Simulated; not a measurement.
# TaN2F6, r2SCAN with spin-orbit coupling: a self-consistent calculation at fixed positions

Program: an electronic-structure code (development build), plane waves with its own PAW datasets. The cell is a known structure type with other elements put in, at an estimated volume. It was generated, and needn't be a real material.

## Input

Lengths are in Å, energies in eV and positions fractional. Keys for the starting density, mixing and convergence are left out.

```yaml
crystal:
  lattice:
    - [3.000308, 5.196683, 0.0]
    - [-3.000308, 5.196683, 0.0]
    - [0.0, 0.0, 4.668809]
  atoms:
    - { symbol: Ta, position: [0.0, 0.0, 0.0] }
    - { symbol: "N", position: [0.6667, 0.6666, 0.703] }
    - { symbol: "N", position: [0.3333, 0.3334, 0.297] }
    - { symbol: F, position: [0.3126, 0.8437, 0.2324] }
    - { symbol: F, position: [0.8437, 0.3126, 0.2324] }
    - { symbol: F, position: [0.8437, 0.8437, 0.2324] }
    - { symbol: F, position: [0.1563, 0.1563, 0.7676] }
    - { symbol: F, position: [0.1563, 0.6874, 0.7676] }
    - { symbol: F, position: [0.6874, 0.1563, 0.7676] }
kpoints:
  mp_grid: { grid: [4, 4, 4], shift: [0.0, 0.0, 0.5] }
magnetization:
  noncollinear: true
  spin_orbit: true
scf:
  occupations: { method: fermi_dirac, width: 0.1358 }
hamiltonian:
  pseudopotentials: { kind: paw_fr }
  xc: r2scan
basis:
  ecutwfc: 500
```

## Result

- Free energy: -15535.8317 eV per cell, -1726.2035 eV per atom (its zero depends on the PAW datasets)
- Energy extrapolated to zero smearing: -15535.3092 eV per cell
- Valence electrons: 65
- k-points at the start of the run: 20
- Spin: spinor wavefunctions, with every site's spin moment under 0.01 μB

Electrons near each atom are the smooth valence density's integral over a sphere (radii in Å: Ta 1.40, N 1.02, F 0.96). The spheres may overlap, only waves up to 11 Å⁻¹ are summed, and the values aren't ionic charges.

| Atom | Electrons |
|---|---|
| Ta 1 | 11.68 |
| N 2 | 3.84 |
| N 3 | 3.84 |
| F 4 | 6.70 |
| F 5 | 6.70 |
| F 6 | 6.70 |
| F 7 | 6.70 |
| F 8 | 6.70 |
| F 9 | 6.70 |

Long-wave Fourier components of the smooth valence density, as its integral over the cell times exp(-iG·r), in electrons:

| h k l | d, Å | Re | Im |
|---|---|---|---|
| 0 1 0 | 5.197 | 14.9 | 0.00 |
| 1 1 0 | 5.197 | 14.9 | 0.00 |
| 1 0 0 | 5.197 | 14.9 | 0.00 |
| 0 0 1 | 4.669 | 10.9 | 0.00 |
| 0 1 1 | 3.473 | 12.2 | 0.00 |
| 0 1 -1 | 3.473 | 6.10 | 0.00 |
| 1 1 1 | 3.473 | 6.10 | 0.00 |
| 1 1 -1 | 3.473 | 12.2 | 0.00 |
| 1 0 1 | 3.473 | 12.2 | 0.00 |
| 1 0 -1 | 3.473 | 6.10 | 0.00 |
| 1 2 0 | 3.000 | 1.72 | 0.00 |
| 1 -1 0 | 3.000 | 1.72 | 0.00 |
| 2 1 0 | 3.000 | 1.72 | 0.00 |
| 0 2 0 | 2.598 | -12.0 | 0.00 |

A later search on this cell and these settings reached a state 645 meV per atom lower, so the state above isn't the ground state.
